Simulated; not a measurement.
# AgO2In, a composed functional: a self-consistent calculation at fixed positions

Program: an electronic-structure code (development build), plane waves with its own PAW datasets. The cell is strained, with displaced atoms. It was generated, and needn't be a real material.

## Input

Lengths are in Å, energies in eV and positions fractional. Keys for the starting density, mixing and convergence are left out.

```yaml
crystal:
  lattice:
    - [1.558733, 2.780089, -0.0195]
    - [-1.630863, 2.821733, 0.054253]
    - [-0.117588, -1.828742, 6.200278]
  atoms:
    - { symbol: Ag, position: [0.99727, 0.00459, 0.981012] }
    - { symbol: O, position: [0.152391, 0.064573, 0.338507] }
    - { symbol: O, position: [0.926506, 0.889587, 0.697257] }
    - { symbol: In, position: [0.46474, 0.475808, 0.499905] }
kpoints:
  mp_grid: { grid: [5, 4, 2], shift: [0, 0, 0] }
magnetization:
  spin_polarized: false
scf:
  occupations: { method: fermi_dirac }
hamiltonian:
  pseudopotentials: { kind: paw }
  xc:
    exchange: pbe
    correlation: pbe
    exx: { coeff: 0.3, omega: 0.313 }
basis:
  ecutwfc: 420
```

## Result

The hybrid ran on the mesh above. Its free energy and density were then corrected to a 7×6×3 mesh, by adding the change that a PBE run showed between the two meshes.

- Free energy: -14329.1431 eV per cell, -3582.2858 eV per atom (its zero depends on the PAW datasets)
- Valence electrons: 44
- k-points at the start of the run: 22
- Spin: not polarised

Electrons near each atom are the smooth valence density's integral over a sphere (radii in Å: Ag 1.40, O 0.95, In 1.40). The spheres may overlap, only waves up to 11 Å⁻¹ are summed, and the values aren't ionic charges.

| Atom | Electrons |
|---|---|
| Ag 1 | 18.57 |
| O 2 | 5.77 |
| O 3 | 5.88 |
| In 4 | 11.81 |

Long-wave Fourier components of the smooth valence density, as the integral over the cell of the density times exp(-iG·r), in electrons:

| h k l | d, Å | Re | Im |
|---|---|---|---|
| 0 0 1 | 6.207 | 1.06 | 2.58 |
| 0 0 2 | 3.103 | 14.7 | 4.38 |
| 0 1 0 | 2.788 | 12.2 | -0.36 |
| 1 1 -1 | 2.764 | 11.4 | -4.03 |
| 1 0 0 | 2.697 | 11.1 | -2.87 |
| 1 1 0 | 2.690 | 20.5 | 2.07 |
| 1 0 -1 | 2.652 | 20.1 | 0.01 |
| 0 1 -1 | 2.648 | 18.8 | -0.43 |
| 0 1 1 | 2.450 | 10.3 | 1.70 |
| 1 1 -2 | 2.387 | 8.74 | -1.19 |
| 1 0 1 | 2.327 | 9.50 | 5.04 |
| 1 1 1 | 2.251 | -2.45 | 0.46 |
| 1 0 -2 | 2.243 | -2.96 | -3.19 |
| 0 1 -2 | 2.190 | -2.35 | -5.65 |

This state isn't known to be the ground state.
